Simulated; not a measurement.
# ErSe, r2SCAN: a self-consistent calculation at fixed positions

Program: an electronic-structure code (development build), plane waves with its own PAW datasets. The cell is a crystal's, with a point defect. It was generated, and needn't be a real material.

## Input

Lengths are in Å, energies in eV and positions fractional. Keys for the starting density, mixing and convergence are left out.

```yaml
crystal:
  lattice:
    - [0.036601, 2.918616, 2.76163]
    - [2.842535, -0.028589, 2.82682]
    - [2.804257, 2.945527, 0.009689]
  atoms:
    - { symbol: Er, position: [0.034325, 0.970749, 0.988169] }
    - { symbol: Se, position: [0.46165, 0.538018, 0.473557] }
kpoints:
  mp_grid: { grid: [6, 5, 6], shift: [0.0, 0.5, 0.0] }
magnetization:
  spin_polarized: false
scf:
  occupations: { method: fermi_dirac }
  lower_state_search: standard
hamiltonian:
  pseudopotentials: { kind: paw }
  xc: r2scan
basis:
  ecutwfc: 500
```

## Result

- Free energy: -17579.0577 eV per cell, -8789.5289 eV per atom (its zero depends on the PAW datasets)
- Energy extrapolated to zero smearing: -17578.8764 eV per cell
- Valence electrons: 38
- k-points at the start of the run: 92
- Spin: not polarised

Electrons near each atom are the smooth valence density's integral over a sphere (radii in Å: Er 1.40, Se 1.40). The spheres may overlap, only waves up to 11 Å⁻¹ are summed, and the values aren't ionic charges.

| Atom | Electrons |
|---|---|
| Er 1 | 20.12 |
| Se 2 | 15.32 |

Long-wave Fourier components of the smooth valence density, as its integral over the cell times exp(-iG·r), in electrons:

| h k l | d, Å | Re | Im |
|---|---|---|---|
| 0 1 0 | 3.336 | 3.91 | 5.64 |
| 1 1 1 | 3.293 | 3.96 | -1.29 |
| 0 0 1 | 3.274 | 3.92 | -0.78 |
| 1 0 0 | 3.234 | 3.77 | -6.04 |
| 1 0 1 | 2.946 | 24.3 | 2.26 |
| 0 1 1 | 2.804 | 23.9 | 2.79 |
| 1 1 0 | 2.788 | 24.3 | -0.42 |
| 0 1 -1 | 2.045 | 17.8 | -1.97 |
| 1 -1 0 | 2.031 | 16.7 | -0.44 |
| 1 1 2 | 2.031 | 17.8 | 3.80 |
| 2 1 1 | 2.006 | 17.3 | 1.31 |
| 1 2 1 | 2.004 | 17.8 | 1.76 |
| 1 0 -1 | 1.951 | 17.1 | -2.29 |
| 1 -1 1 | 1.774 | 2.99 | -6.92 |

This state isn't known to be the ground state.
